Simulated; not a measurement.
# Ti2Nb, PBE with spin-orbit coupling: a self-consistent calculation at fixed positions

Program: an electronic-structure code (development build), plane waves with its own PAW datasets. The cell is a known structure type with other elements put in, at an estimated volume. It was generated, and needn't be a real material.

## Input

Lengths are in Å, energies in eV and positions fractional. Keys for the starting density, mixing and convergence are left out.

```yaml
crystal:
  lattice:
    - [0.0, 3.34186167, 0.0]
    - [3.34186167, 0.0, 0.0]
    - [1.67093134, 1.67093134, -4.18792264]
  atoms:
    - { symbol: Ti, position: [0.333, 0.333, 0.334], spin: 1, spin_axis: [0.34749, 0.34749, -0.87092] }
    - { symbol: Ti, position: [0.667, 0.667, 0.666], spin: 1, spin_axis: [0.34749, 0.34749, -0.87092] }
    - { symbol: Nb, position: [0.0, 0.0, 0.0], spin: 1, spin_axis: [0.34749, 0.34749, -0.87092] }
kpoints:
  mp_grid: { grid: [6, 6, 4], shift: [0.5, 0.5, 0.5] }
magnetization:
  noncollinear: true
  spin_orbit: true
scf:
  occupations: { method: fermi_dirac }
hamiltonian:
  pseudopotentials: { kind: paw_fr }
  xc: pbe
basis:
  ecutwfc: 420
```

## Result

- Free energy: -9552.3441 eV per cell, -3184.1147 eV per atom (its zero depends on the PAW datasets)
- Energy extrapolated to zero smearing: -9552.2732 eV per cell
- Valence electrons: 37
- k-points at the start of the run: 42
- Spin: spinor wavefunctions, with every site's spin moment under 0.01 μB

Electrons near each atom are the smooth valence density's integral over a sphere (radii in Å: Ti 1.40, Nb 1.40). The spheres may overlap, only waves up to 11 Å⁻¹ are summed, and the values aren't ionic charges.

| Atom | Electrons |
|---|---|
| Ti 1 | 11.28 |
| Ti 2 | 11.28 |
| Nb 3 | 11.69 |

Long-wave Fourier components of the smooth valence density, as its integral over the cell times exp(-iG·r), in electrons:

| h k l | d, Å | Re | Im |
|---|---|---|---|
| 0 1 1 | 3.104 | -0.42 | 0.00 |
| 1 0 1 | 3.104 | -0.42 | 0.00 |
| 0 1 0 | 3.104 | -0.42 | 0.00 |
| 1 0 0 | 3.104 | -0.42 | 0.00 |
| 1 -1 0 | 2.363 | 16.6 | 0.00 |
| 1 1 1 | 2.363 | 16.6 | 0.00 |
| 0 1 2 | 2.143 | 14.7 | 0.00 |
| 1 0 2 | 2.143 | 14.7 | 0.00 |
| 0 1 -1 | 2.143 | 14.7 | 0.00 |
| 1 0 -1 | 2.143 | 14.7 | 0.00 |
| 0 0 2 | 2.094 | -1.00 | 0.00 |
| 1 1 2 | 2.058 | -1.10 | 0.00 |
| 1 -1 1 | 2.058 | -1.10 | 0.00 |
| 1 -1 -1 | 2.058 | -1.10 | 0.00 |

This state isn't known to be the ground state.
